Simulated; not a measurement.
# Sc4P4O16, a composed functional: a self-consistent calculation at fixed positions

Program: an electronic-structure code (development build), plane waves with its own PAW datasets. The cell is a slab in vacuum. It was generated, and needn't be a real material.

## Input

Lengths are in Å, energies in eV and positions fractional. Keys for the starting density, mixing and convergence are left out.

```yaml
crystal:
  lattice:
    - [14.233508, 0.0, 0.0]
    - [-0.272457, 5.658314, 0.0]
    - [0.0, 0.0, 15.966172]
  atoms:
    - { symbol: Sc, position: [0.996598, 0.778808, 0.037507] }
    - { symbol: Sc, position: [0.366873, 0.556475, 0.139552] }
    - { symbol: Sc, position: [0.250138, 0.045118, 0.047952] }
    - { symbol: Sc, position: [0.621115, 0.829902, 0.14081] }
    - { symbol: P, position: [0.76202, 0.536661, 0.042311] }
    - { symbol: P, position: [0.120529, 0.328842, 0.149467] }
    - { symbol: P, position: [0.499182, 0.304417, 0.039013] }
    - { symbol: P, position: [0.876272, 0.047497, 0.142799] }
    - { symbol: O, position: [0.869108, 0.574902, 0.025824] }
    - { symbol: O, position: [0.239188, 0.350789, 0.124304] }
    - { symbol: O, position: [0.898494, 0.09566, 0.050946] }
    - { symbol: O, position: [0.276049, 0.87933, 0.156137] }
    - { symbol: O, position: [0.109369, 0.09096, 0.08772] }
    - { symbol: O, position: [0.472682, 0.86356, 0.194618] }
    - { symbol: O, position: [0.561889, 0.085404, 0.058105] }
    - { symbol: O, position: [0.939045, 0.875821, 0.17131] }
    - { symbol: O, position: [0.407283, 0.264069, 0.042808] }
    - { symbol: O, position: [0.760308, 0.032449, 0.152524] }
    - { symbol: O, position: [0.687495, 0.79244, 0.01836] }
    - { symbol: O, position: [0.065035, 0.538974, 0.126485] }
    - { symbol: O, position: [0.515125, 0.519591, 0.094701] }
    - { symbol: O, position: [0.891526, 0.325349, 0.191537] }
    - { symbol: O, position: [0.362575, 0.741698, 0.02501] }
    - { symbol: O, position: [0.725066, 0.522717, 0.128317] }
kpoints:
  mp_grid: { grid: [2, 3, 1], shift: [0.0, 0.0, 0.0] }
magnetization:
  spin_polarized: false
scf:
  occupations: { method: fermi_dirac }
  lower_state_search: "off"
hamiltonian:
  pseudopotentials: { kind: paw }
  xc: { exchange: slater, correlation: pbe }
basis:
  ecutwfc: 420
```

## Result

- Free energy: -19861.7356 eV per cell, -827.5723 eV per atom (its zero depends on the PAW datasets)
- Energy extrapolated to zero smearing: -19861.4385 eV per cell
- Valence electrons: 160
- k-points at the start of the run: 4
- Spin: not polarised

Electrons near each atom are the smooth valence density's integral over a sphere (radii in Å: Sc 1.40, P 1.39, O 0.95). The spheres may overlap, only waves up to 11 Å⁻¹ are summed, and the values aren't ionic charges.

| Atom | Electrons |
|---|---|
| Sc 1 | 9.36 |
| Sc 2 | 9.58 |
| Sc 3 | 9.72 |
| Sc 4 | 9.44 |
| P 5 | 7.31 |
| P 6 | 7.00 |
| P 7 | 9.35 |
| P 8 | 9.11 |
| O 9 | 5.76 |
| O 10 | 5.70 |
| O 11 | 5.78 |
| O 12 | 5.41 |
| O 13 | 5.69 |
| O 14 | 5.33 |
| O 15 | 5.69 |
| O 16 | 5.88 |
| O 17 | 6.08 |
| O 18 | 5.63 |
| O 19 | 5.45 |
| O 20 | 5.79 |
| O 21 | 5.82 |
| O 22 | 5.41 |
| O 23 | 5.37 |
| O 24 | 5.81 |

Long-wave Fourier components of the smooth valence density, as its integral over the cell times exp(-iG·r), in electrons:

| h k l | d, Å | Re | Im |
|---|---|---|---|
| 0 0 1 | 15.966 | 120 | -86.0 |
| 1 0 0 | 14.217 | -2.35 | 1.27 |
| 1 0 1 | 10.618 | -2.08 | 0.27 |
| 1 0 -1 | 10.618 | -3.00 | -0.62 |
| 0 0 2 | 7.983 | 36.9 | -108 |
| 2 0 0 | 7.109 | 1.45 | 16.2 |
| 1 0 2 | 6.961 | -4.66 | -0.19 |
| 1 0 -2 | 6.961 | -0.05 | -3.53 |
| 2 0 1 | 6.494 | 8.07 | 10.3 |
| 2 0 -1 | 6.494 | -6.96 | 11.2 |
| 0 1 0 | 5.658 | 8.20 | 13.9 |
| 1 -1 0 | 5.346 | 13.8 | 6.24 |
| 0 1 1 | 5.333 | 12.1 | 5.78 |
| 0 1 -1 | 5.333 | -0.90 | 13.9 |

This state isn't known to be the ground state.
